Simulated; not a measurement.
# RuNaO2, a composed functional: a self-consistent calculation at fixed positions

Program: an electronic-structure code (development build), plane waves with its own PAW datasets. The cell is strained, with displaced atoms. It was generated, and needn't be a real material.

## Input

Lengths are in Å, energies in eV and positions fractional. Keys for the starting density, mixing and convergence are left out.

```yaml
crystal:
  lattice:
    - [1.474325, 2.601135, 0.062789]
    - [-1.56694, 2.654607, 0.019028]
    - [0.110576, -1.665874, 5.57222]
  atoms:
    - { symbol: Ru, position: [0.491418, 0.608094, 0.498189], spin: 2.0 }
    - { symbol: Na, position: [0.944455, 0.098356, 0.987827] }
    - { symbol: O, position: [0.296864, 0.158986, 0.686608] }
    - { symbol: O, position: [0.70203, 0.806641, 0.288909] }
kpoints:
  mp_grid: { grid: [7, 7, 3], shift: [0, 0, 0] }
magnetization:
  spin_polarized: true
scf:
  occupations: { method: fermi_dirac }
hamiltonian:
  pseudopotentials: { kind: paw }
  xc:
    exchange: hjs_pbesol
    correlation: pbesol
    exx: { coeff: 0.282, omega: 0.188 }
basis:
  ecutwfc: 420
```

## Result

- Free energy: -8440.6576 eV per cell, -2110.1644 eV per atom (its zero depends on the PAW datasets)
- Energy extrapolated to zero smearing: -8440.6576 eV per cell
- Valence electrons: 37
- k-points at the start of the run: 74
- Spin: collinear
- Total spin moment of the cell: about 1.0 μB

Electrons near each atom are the smooth valence density's integral over a sphere (radii in Å: Ru 1.40, Na 1.40, O 0.95). The spheres may overlap, only waves up to 11 Å⁻¹ are summed, and the values aren't ionic charges. The spin moments are the program's own, from other spheres that don't overlap.

| Atom | Electrons | Spin moment, μB |
|---|---|---|
| Ru 1 | 16.21 | 0.46 |
| Na 2 | 8.46 | 0.00 |
| O 3 | 5.95 | 0.10 |
| O 4 | 5.78 | 0.06 |

Long-wave Fourier components of the smooth valence density, as the integral over the cell of the density times exp(-iG·r), in electrons:

| h k l | d, Å | Re | Im |
|---|---|---|---|
| 0 0 1 | 5.596 | -9.08 | 0.15 |
| 0 0 2 | 2.798 | 8.48 | 0.11 |
| 0 1 0 | 2.635 | 2.20 | 2.01 |
| 1 1 -1 | 2.582 | 0.45 | 2.83 |
| 1 0 0 | 2.576 | -4.67 | 1.70 |
| 0 1 -1 | 2.553 | 3.17 | -9.48 |
| 1 1 0 | 2.529 | 4.73 | -7.28 |
| 1 0 -1 | 2.447 | 7.40 | 2.43 |
| 1 0 1 | 2.245 | 18.9 | 3.37 |
| 0 1 1 | 2.244 | 15.4 | -6.35 |
| 1 1 -2 | 2.195 | 16.7 | -6.67 |
| 1 1 1 | 2.101 | 3.19 | 3.15 |
| 0 1 -2 | 2.101 | 0.23 | 0.21 |
| 1 0 -2 | 2.012 | 4.12 | 0.15 |

This state isn't known to be the ground state.
